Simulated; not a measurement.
# Rh4Eu2, r2SCAN: a self-consistent calculation at fixed positions

Program: an electronic-structure code (development build), plane waves with its own PAW datasets. The cell matches entry 1524593 of the Crystallography Open Database, at 1.030 times its volume per atom.

## Input

Lengths are in Å, energies in eV and positions fractional. Keys for the starting density, mixing and convergence are left out.

```yaml
crystal:
  lattice:
    - [0.0, 3.798815, 3.798815]
    - [3.798815, 0.0, 3.798815]
    - [3.798815, 3.798815, 0.0]
  atoms:
    - { symbol: Rh, position: [0.625, 0.625, 0.625] }
    - { symbol: Rh, position: [0.125, 0.625, 0.625] }
    - { symbol: Rh, position: [0.625, 0.625, 0.125] }
    - { symbol: Rh, position: [0.625, 0.125, 0.625] }
    - { symbol: Eu, position: [0.0, 0.0, 0.0] }
    - { symbol: Eu, position: [0.25, 0.25, 0.25] }
kpoints:
  mp_grid: { grid: [4, 4, 4], shift: [0.0, 0.0, 0.0] }
magnetization:
  spin_polarized: false
scf:
  occupations: { method: tetrahedron }
hamiltonian:
  pseudopotentials: { kind: paw }
  xc: r2scan
basis:
  ecutwfc: 500
```

## Result

- Free energy: -43210.5614 eV per cell, -7201.7602 eV per atom (its zero depends on the PAW datasets)
- Valence electrons: 102
- k-points at the start of the run: 36 (the crystal's symmetry wasn't imposed)
- Spin: not polarised

Electrons near each atom are the smooth valence density's integral over a sphere (radii in Å: Rh 1.40, Eu 1.40). The spheres may overlap, only waves up to 11 Å⁻¹ are summed, and the values aren't ionic charges.

| Atom | Electrons |
|---|---|
| Rh 1 | 16.36 |
| Rh 2 | 16.36 |
| Rh 3 | 16.36 |
| Rh 4 | 16.36 |
| Eu 5 | 14.78 |
| Eu 6 | 14.78 |

Long-wave Fourier components of the smooth valence density, as its integral over the cell times exp(-iG·r), in electrons:

| h k l | d, Å | Re | Im |
|---|---|---|---|
| 0 0 1 | 4.386 | -6.68 | 6.69 |
| 0 1 0 | 4.386 | -6.68 | 6.69 |
| 1 0 0 | 4.386 | -6.69 | 6.68 |
| 1 1 1 | 4.386 | -6.69 | -6.68 |
| 0 1 -1 | 2.686 | 17.0 | 0.00 |
| 1 0 -1 | 2.686 | 17.0 | 0.00 |
| 1 1 2 | 2.686 | 17.0 | 0.00 |
| 1 2 1 | 2.686 | 17.0 | 0.00 |
| 1 -1 0 | 2.686 | 17.0 | 0.00 |
| 2 1 1 | 2.686 | 17.0 | 0.00 |
| 0 1 2 | 2.291 | 18.6 | 18.6 |
| 0 2 1 | 2.291 | 18.6 | 18.6 |
| 1 0 2 | 2.291 | 18.6 | 18.6 |
| 1 1 -1 | 2.291 | 18.6 | -18.6 |

This state isn't known to be the ground state.
